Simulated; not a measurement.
# Cs2F6Pb2, PBE: a self-consistent calculation at fixed positions

Program: an electronic-structure code (development build), plane waves with its own PAW datasets. The cell is strained, with displaced atoms. It was generated, and needn't be a real material.

## Input

Lengths are in Å, energies in eV and positions fractional. Keys for the starting density, mixing and convergence are left out.

```yaml
crystal:
  lattice:
    - [9.590135, 0.013607, -0.002514]
    - [0.006804, 4.763602, 0.011649]
    - [-0.001257, 0.011649, 4.747607]
  atoms:
    - { symbol: Cs, position: [0.264438, 0.500442, 0.493589] }
    - { symbol: Cs, position: [0.737998, 0.493792, 0.520651] }
    - { symbol: F, position: [0.256664, 0.965596, 0.005122] }
    - { symbol: F, position: [0.752563, 0.998774, 0.009242] }
    - { symbol: F, position: [0.000468, 0.481619, 0.050627] }
    - { symbol: F, position: [0.505883, 0.481856, 0.992283] }
    - { symbol: F, position: [0.997636, 0.02115, 0.489014] }
    - { symbol: F, position: [0.506637, 0.000781, 0.518431] }
    - { symbol: Pb, position: [0.992145, 0.984036, 0.010887] }
    - { symbol: Pb, position: [0.509197, 0.975915, 0.974254] }
kpoints:
  mp_grid: { grid: [2, 4, 4], shift: [0.0, 0.0, 0.0] }
magnetization:
  spin_polarized: false
scf:
  occupations: { method: fermi_dirac }
  lower_state_search: "off"
hamiltonian:
  pseudopotentials: { kind: paw }
  xc: pbe
basis:
  ecutwfc: 420
```

## Result

- Free energy: -40012.5082 eV per cell, -4001.2508 eV per atom (its zero depends on the PAW datasets)
- Energy extrapolated to zero smearing: -40012.5082 eV per cell
- Valence electrons: 88
- k-points at the start of the run: 20
- Spin: not polarised

Electrons near each atom are the smooth valence density's integral over a sphere (radii in Å: Cs 1.40, F 0.96, Pb 1.40). The spheres may overlap, only waves up to 11 Å⁻¹ are summed, and the values aren't ionic charges.

| Atom | Electrons |
|---|---|
| Cs 1 | 6.68 |
| Cs 2 | 6.69 |
| F 3 | 6.66 |
| F 4 | 6.70 |
| F 5 | 6.68 |
| F 6 | 6.68 |
| F 7 | 6.68 |
| F 8 | 6.70 |
| Pb 9 | 11.88 |
| Pb 10 | 11.94 |

Long-wave Fourier components of the smooth valence density, as the integral over the cell of the density times exp(-iG·r), in electrons:

| h k l | d, Å | Re | Im |
|---|---|---|---|
| 1 0 0 | 9.590 | -1.43 | 1.97 |
| 2 0 0 | 4.795 | 22.7 | -0.13 |
| 0 1 0 | 4.763 | 22.4 | 1.48 |
| 0 0 1 | 4.748 | 22.3 | -0.57 |
| 1 1 0 | 4.271 | 2.12 | -0.05 |
| 1 -1 0 | 4.261 | -0.75 | 2.66 |
| 1 0 -1 | 4.256 | 1.20 | 6.55 |
| 1 0 1 | 4.254 | -0.37 | -4.77 |
| 2 1 0 | 3.384 | 12.1 | -0.68 |
| 2 -1 0 | 3.375 | 12.3 | 1.79 |
| 2 0 -1 | 3.375 | 11.4 | 0.59 |
| 2 0 1 | 3.373 | 12.2 | -0.06 |
| 0 1 1 | 3.371 | 12.0 | 4.74 |
| 0 1 -1 | 3.354 | 12.6 | 1.30 |

This state isn't known to be the ground state.
